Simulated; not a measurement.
# Zr4Pd4, a composed functional: a self-consistent calculation at fixed positions

Program: an electronic-structure code (development build), plane waves with its own PAW datasets. The cell is a known structure type with other elements put in, at an estimated volume. It was generated, and needn't be a real material.

## Input

Lengths are in Å, energies in eV and positions fractional. Keys for the starting density, mixing and convergence are left out.

```yaml
crystal:
  lattice:
    - [6.673124, 0.0, 0.0]
    - [0.0, 4.438684, 0.0]
    - [0.0, 0.0, 5.414993]
  atoms:
    - { symbol: Zr, position: [0.18, 0.25, 0.12] }
    - { symbol: Zr, position: [0.32, 0.75, 0.62] }
    - { symbol: Zr, position: [0.68, 0.25, 0.38] }
    - { symbol: Zr, position: [0.82, 0.75, 0.88] }
    - { symbol: Pd, position: [0.032, 0.25, 0.61] }
    - { symbol: Pd, position: [0.468, 0.75, 0.11] }
    - { symbol: Pd, position: [0.532, 0.25, 0.89] }
    - { symbol: Pd, position: [0.968, 0.75, 0.39] }
kpoints:
  mp_grid: { grid: [2, 3, 2], shift: [0, 0, 0] }
magnetization:
  spin_polarized: false
scf:
  occupations: { method: gaussian, width: 0.0321 }
hamiltonian:
  pseudopotentials: { kind: paw }
  xc: { exchange: pbe, correlation: pbe, exx: { coeff: 0.233 } }
basis:
  ecutwfc: 420
```

## Result

The hybrid ran on the mesh above. Its free energy and density were then corrected to a 3×4×4 mesh, by adding the change that a PBE run showed between the two meshes.

- Free energy: -44645.2719 eV per cell, -5580.6590 eV per atom (its zero depends on the PAW datasets)
- Valence electrons: 120
- k-points at the start of the run: 8
- Spin: not polarised

Electrons near each atom are the smooth valence density's integral over a sphere (radii in Å: Zr 1.40, Pd 1.40). The spheres may overlap, only waves up to 11 Å⁻¹ are summed, and the values aren't ionic charges.

| Atom | Electrons |
|---|---|
| Zr 1 | 9.83 |
| Zr 2 | 9.83 |
| Zr 3 | 9.83 |
| Zr 4 | 9.83 |
| Pd 5 | 17.60 |
| Pd 6 | 17.60 |
| Pd 7 | 17.60 |
| Pd 8 | 17.60 |

Long-wave Fourier components of the smooth valence density, as the integral over the cell of the density times exp(-iG·r), in electrons:

| h k l | d, Å | Re | Im |
|---|---|---|---|
| 1 0 1 | 4.205 | -33.4 | 0.00 |
| 1 0 -1 | 4.205 | -33.4 | 0.00 |
| 0 1 1 | 3.433 | 14.4 | 0.00 |
| 0 1 -1 | 3.433 | -14.4 | 0.00 |
| 2 0 0 | 3.337 | 29.7 | 0.00 |
| 1 1 1 | 3.053 | -8.33 | 0.00 |
| 1 1 -1 | 3.053 | -8.33 | 0.00 |
| 1 -1 1 | 3.053 | 8.33 | 0.00 |
| 1 -1 -1 | 3.053 | 8.33 | 0.00 |
| 2 0 1 | 2.841 | -0.41 | 0.00 |
| 2 0 -1 | 2.841 | 0.41 | 0.00 |
| 0 0 2 | 2.708 | 9.19 | 0.00 |
| 2 1 0 | 2.667 | -31.7 | 0.00 |
| 2 -1 0 | 2.667 | 31.7 | 0.00 |

This state isn't known to be the ground state.
